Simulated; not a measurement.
# In4Au2Eu2, PBE: a self-consistent calculation at fixed positions

Program: an electronic-structure code (development build), plane waves with its own PAW datasets. The cell matches entry 7209385 of the Crystallography Open Database, at 1.049 times its volume per atom.

## Input

Lengths are in Å, energies in eV and positions fractional. Keys for the starting density, mixing and convergence are left out.

```yaml
crystal:
  lattice:
    - [2.37833202, 5.61684694, 0.0]
    - [2.37833202, -5.61684694, 0.0]
    - [0.0, 0.0, -7.65679632]
  atoms:
    - { symbol: In, position: [0.36364, 0.63636, 0.94763] }
    - { symbol: In, position: [0.63636, 0.36364, 0.44763] }
    - { symbol: In, position: [0.63636, 0.36364, 0.05237] }
    - { symbol: In, position: [0.36364, 0.63636, 0.55237] }
    - { symbol: Au, position: [0.78946, 0.21054, 0.75] }
    - { symbol: Au, position: [0.21054, 0.78946, 0.25] }
    - { symbol: Eu, position: [0.07593, 0.92407, 0.75] }
    - { symbol: Eu, position: [0.92407, 0.07593, 0.25] }
kpoints:
  mp_grid: { grid: [4, 4, 3], shift: [0.0, 0.0, 0.5] }
magnetization:
  spin_polarized: true
scf:
  occupations: { method: fermi_dirac }
hamiltonian:
  pseudopotentials: { kind: paw }
  xc: pbe
basis:
  ecutwfc: 420
```

## Result

- Free energy: -66227.5394 eV per cell, -8278.4424 eV per atom (its zero depends on the PAW datasets)
- Energy extrapolated to zero smearing: -66227.4383 eV per cell
- Valence electrons: 124
- k-points at the start of the run: 14
- Spin: collinear
- Total spin moment of the cell: about 13.9 μB

Electrons near each atom are the smooth valence density's integral over a sphere (radii in Å: In 1.40, Au 1.40, Eu 1.40). The spheres may overlap, only waves up to 11 Å⁻¹ are summed, and the values aren't ionic charges. The spin moments are the program's own, from other spheres that don't overlap.

| Atom | Electrons | Spin moment, μB |
|---|---|---|
| In 1 | 11.47 | -0.01 |
| In 2 | 11.47 | -0.01 |
| In 3 | 11.47 | -0.01 |
| In 4 | 11.47 | -0.01 |
| Au 5 | 17.85 | -0.01 |
| Au 6 | 17.85 | -0.01 |
| Eu 7 | 14.76 | 6.78 |
| Eu 8 | 14.76 | 6.78 |

Long-wave Fourier components of the smooth valence density, as its integral over the cell times exp(-iG·r), in electrons:

| h k l | d, Å | Re | Im |
|---|---|---|---|
| 1 -1 0 | 5.617 | -18.9 | 0.00 |
| 1 -1 1 | 4.529 | -6.39 | 0.00 |
| 1 -1 -1 | 4.529 | 6.39 | 0.00 |
| 1 0 0 | 4.380 | 3.96 | 0.00 |
| 0 1 0 | 4.380 | 3.96 | 0.00 |
| 0 0 2 | 3.828 | -22.5 | 0.00 |
| 1 0 1 | 3.802 | -7.65 | 0.00 |
| 1 0 -1 | 3.802 | 7.65 | 0.00 |
| 0 1 1 | 3.802 | 7.65 | 0.00 |
| 0 1 -1 | 3.802 | -7.65 | 0.00 |
| 1 -1 2 | 3.163 | 6.30 | 0.00 |
| 1 -1 -2 | 3.163 | 6.30 | 0.00 |
| 2 -1 0 | 2.942 | 12.0 | 0.00 |
| 1 -2 0 | 2.942 | 12.0 | 0.00 |

This state isn't known to be the ground state.
